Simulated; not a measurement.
# Se2TlIr2, r2SCAN with spin-orbit coupling: a self-consistent calculation at fixed positions

Program: an electronic-structure code (development build), plane waves with its own PAW datasets. The cell is a known structure type with other elements put in, at an estimated volume. It was generated, and needn't be a real material.

## Input

Lengths are in Å, energies in eV and positions fractional. Keys for the starting density, mixing and convergence are left out.

```yaml
crystal:
  lattice:
    - [0.0, 3.953953, 0.0]
    - [3.953953, 0.0, 0.0]
    - [1.976977, 1.976977, -6.820264]
  atoms:
    - { symbol: Se, position: [0.36, 0.36, 0.28] }
    - { symbol: Se, position: [0.64, 0.64, 0.72] }
    - { symbol: Tl, position: [0.0, 0.0, 0.0] }
    - { symbol: Ir, position: [0.75, 0.25, 0.5], spin: 1, spin_axis: [0.26821, 0.26821, -0.92527] }
    - { symbol: Ir, position: [0.25, 0.75, 0.5], spin: 1, spin_axis: [0.26821, 0.26821, -0.92527] }
kpoints:
  mp_grid: { grid: [5, 5, 3], shift: [0.0, 0.0, 0.5] }
magnetization:
  noncollinear: true
  spin_orbit: true
scf:
  occupations: { method: fermi_dirac }
hamiltonian:
  pseudopotentials: { kind: paw_fr }
  xc: r2scan
basis:
  ecutwfc: 500
```

## Result

- Free energy: -46222.7373 eV per cell, -9244.5475 eV per atom (its zero depends on the PAW datasets)
- Energy extrapolated to zero smearing: -46222.6870 eV per cell
- Valence electrons: 79
- k-points at the start of the run: 24
- Spin: spinor wavefunctions, with every site's spin moment under 0.01 μB

Electrons near each atom are the smooth valence density's integral over a sphere (radii in Å: Se 1.40, Tl 1.40, Ir 1.40). The spheres may overlap, only waves up to 11 Å⁻¹ are summed, and the values aren't ionic charges.

| Atom | Electrons |
|---|---|
| Se 1 | 15.30 |
| Se 2 | 15.30 |
| Tl 3 | 11.17 |
| Ir 4 | 16.16 |
| Ir 5 | 16.16 |

Long-wave Fourier components of the smooth valence density, as its integral over the cell times exp(-iG·r), in electrons:

| h k l | d, Å | Re | Im |
|---|---|---|---|
| 0 0 1 | 6.820 | -24.6 | 0.00 |
| 0 1 1 | 3.798 | -7.19 | 0.00 |
| 1 0 1 | 3.798 | -7.19 | 0.00 |
| 0 1 0 | 3.798 | -7.19 | 0.00 |
| 1 0 0 | 3.798 | -7.19 | 0.00 |
| 0 0 2 | 3.410 | 8.38 | 0.00 |
| 0 1 2 | 2.984 | 25.7 | 0.00 |
| 1 0 2 | 2.984 | 25.7 | 0.00 |
| 0 1 -1 | 2.984 | 25.7 | 0.00 |
| 1 0 -1 | 2.984 | 25.7 | 0.00 |
| 1 -1 0 | 2.796 | 8.54 | 0.00 |
| 1 1 1 | 2.796 | 8.54 | 0.00 |
| 1 1 2 | 2.587 | 19.1 | 0.00 |
| 1 -1 1 | 2.587 | 19.1 | 0.00 |

This state isn't known to be the ground state.
